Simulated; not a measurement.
# Yb2Zn2Sn2, PBE +U: a self-consistent calculation at fixed positions

Program: an electronic-structure code (development build), plane waves with its own PAW datasets. The cell is a slab in vacuum. It was generated, and needn't be a real material.

## Input

Lengths are in Å, energies in eV and positions fractional. Keys for the starting density, mixing and convergence are left out.

```yaml
crystal:
  lattice:
    - [8.723993, 0.0, 0.0]
    - [1.211263, -4.507932, 0.0]
    - [0.0, 0.0, 19.17622777]
  atoms:
    - { symbol: Yb, position: [0.311656, 0.110361, 0.45837556], spin: 1.0 }
    - { symbol: Yb, position: [0.924603, 0.288185, 0.5530668], spin: 1.0 }
    - { symbol: Zn, position: [0.248808, 0.632962, 0.55674285] }
    - { symbol: Zn, position: [0.700364, 0.935043, 0.52383408] }
    - { symbol: Sn, position: [0.562359, 0.501222, 0.47786008] }
    - { symbol: Sn, position: [0.027083, 0.739396, 0.44325715] }
kpoints:
  mp_grid: { grid: [2, 4, 1], shift: [0.5, 0.5, 0.0] }
magnetization:
  spin_polarized: true
scf:
  occupations: { method: fermi_dirac }
hamiltonian:
  pseudopotentials: { kind: paw }
  xc: pbe
  hubbard:
    sites: [{ species: Yb, l: f, u_eff: 2.27 }]
    projectors: all-electron-ortho-atomic
efield:
  axis: 3
  dipole_correction: true
basis:
  ecutwfc: 420
```

## Result

- Free energy: -46274.8509 eV per cell, -7712.4752 eV per atom (its zero depends on the PAW datasets)
- Energy extrapolated to zero smearing: -46274.7568 eV per cell
- Valence electrons: 100
- k-points at the start of the run: 4
- Spin: collinear, with every site's spin moment under 0.01 μB

Electrons near each atom are the smooth valence density's integral over a sphere (radii in Å: Yb 1.40, Zn 1.40, Sn 1.40). The spheres may overlap, only waves up to 11 Å⁻¹ are summed, and the values aren't ionic charges.

| Atom | Electrons |
|---|---|
| Yb 1 | 22.03 |
| Yb 2 | 22.02 |
| Zn 3 | 11.00 |
| Zn 4 | 11.12 |
| Sn 5 | 12.25 |
| Sn 6 | 12.17 |

Long-wave Fourier components of the smooth valence density, as the integral over the cell of the density times exp(-iG·r), in electrons:

| h k l | d, Å | Re | Im |
|---|---|---|---|
| 0 0 1 | 19.176 | -94.7 | 0.79 |
| 0 0 2 | 9.588 | 80.2 | -1.39 |
| 1 0 0 | 8.425 | 8.83 | -8.31 |
| 1 0 1 | 7.713 | -13.6 | 12.7 |
| 1 0 -1 | 7.713 | -1.03 | 2.16 |
| 0 0 3 | 6.392 | -59.4 | 1.64 |
| 1 0 2 | 6.329 | 15.1 | -15.0 |
| 1 0 -2 | 6.329 | -8.73 | 5.08 |
| 1 0 3 | 5.092 | -13.9 | 15.3 |
| 1 0 -3 | 5.092 | 18.9 | -12.4 |
| 0 0 4 | 4.794 | 36.1 | -1.37 |
| 0 1 0 | 4.508 | 1.45 | -9.49 |
| 1 1 0 | 4.489 | -0.98 | -7.58 |
| 0 1 1 | 4.388 | 1.73 | 4.63 |

This state isn't known to be the ground state.
